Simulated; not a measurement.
# Sm2Cs2Se6Zn2, PBE: a self-consistent calculation at fixed positions

Program: an electronic-structure code (development build), plane waves with its own PAW datasets. The cell is strained, with displaced atoms. It was generated, and needn't be a real material.

## Input

Lengths are in Å, energies in eV and positions fractional. Keys for the starting density, mixing and convergence are left out.

```yaml
crystal:
  lattice:
    - [4.074395, -0.002531, 0.008029]
    - [2.041952, -7.677796, 0.019736]
    - [-0.021255, 0.022161, -10.808797]
  atoms:
    - { symbol: Sm, position: [0.000575, 0.982833, 0.008529] }
    - { symbol: Sm, position: [0.971916, 0.013991, 0.481545] }
    - { symbol: Cs, position: [0.792639, 0.520257, 0.730417] }
    - { symbol: Cs, position: [0.2753, 0.491673, 0.258366] }
    - { symbol: Se, position: [0.361376, 0.230265, 0.926176] }
    - { symbol: Se, position: [0.553364, 0.779121, 0.4242] }
    - { symbol: Se, position: [0.540707, 0.749484, 0.067886] }
    - { symbol: Se, position: [0.35044, 0.218015, 0.552299] }
    - { symbol: Se, position: [0.058661, 0.883515, 0.725823] }
    - { symbol: Se, position: [0.882972, 0.104861, 0.269406] }
    - { symbol: Zn, position: [0.486769, 0.100239, 0.73341] }
    - { symbol: Zn, position: [0.501207, 0.908045, 0.248599] }
kpoints:
  mp_grid: { grid: [5, 3, 2], shift: [0.5, 0.5, 0.5] }
magnetization:
  spin_polarized: false
scf:
  occupations: { method: fermi_dirac }
  lower_state_search: "off"
hamiltonian:
  pseudopotentials: { kind: paw }
  xc: pbe
basis:
  ecutwfc: 420
```

## Result

- Free energy: -67287.5347 eV per cell, -5607.2946 eV per atom (its zero depends on the PAW datasets)
- Energy extrapolated to zero smearing: -67286.7514 eV per cell
- Valence electrons: 170
- k-points at the start of the run: 15
- Spin: not polarised

Electrons near each atom are the smooth valence density's integral over a sphere (radii in Å: Sm 1.40, Cs 1.40, Se 1.40, Zn 1.40). The spheres may overlap, only waves up to 11 Å⁻¹ are summed, and the values aren't ionic charges.

| Atom | Electrons |
|---|---|
| Sm 1 | 13.75 |
| Sm 2 | 14.06 |
| Cs 3 | 6.70 |
| Cs 4 | 6.73 |
| Se 5 | 15.12 |
| Se 6 | 15.34 |
| Se 7 | 15.23 |
| Se 8 | 15.36 |
| Se 9 | 15.09 |
| Se 10 | 15.33 |
| Zn 11 | 11.59 |
| Zn 12 | 11.77 |

Long-wave Fourier components of the smooth valence density, as the integral over the cell of the density times exp(-iG·r), in electrons:

| h k l | d, Å | Re | Im |
|---|---|---|---|
| 0 0 1 | 10.809 | -7.16 | -4.26 |
| 0 1 0 | 7.676 | 62.6 | 1.37 |
| 0 1 -1 | 6.271 | -22.5 | 6.60 |
| 0 1 1 | 6.247 | 10.0 | 1.23 |
| 0 0 2 | 5.404 | 2.29 | 1.12 |
| 0 1 -2 | 4.428 | -4.45 | -4.01 |
| 0 1 2 | 4.411 | 7.62 | -0.75 |
| 1 1 0 | 3.939 | -3.07 | -3.44 |
| 1 0 0 | 3.937 | -15.8 | -7.64 |
| 0 2 0 | 3.838 | -7.31 | -3.79 |
| 1 1 -1 | 3.707 | 21.1 | 7.78 |
| 1 0 -1 | 3.702 | -18.6 | -9.00 |
| 1 0 1 | 3.696 | 13.3 | 4.66 |
| 1 1 1 | 3.695 | -17.8 | -10.0 |

This state isn't known to be the ground state. Spin polarisation was switched off, and a magnetic state may lie much lower.
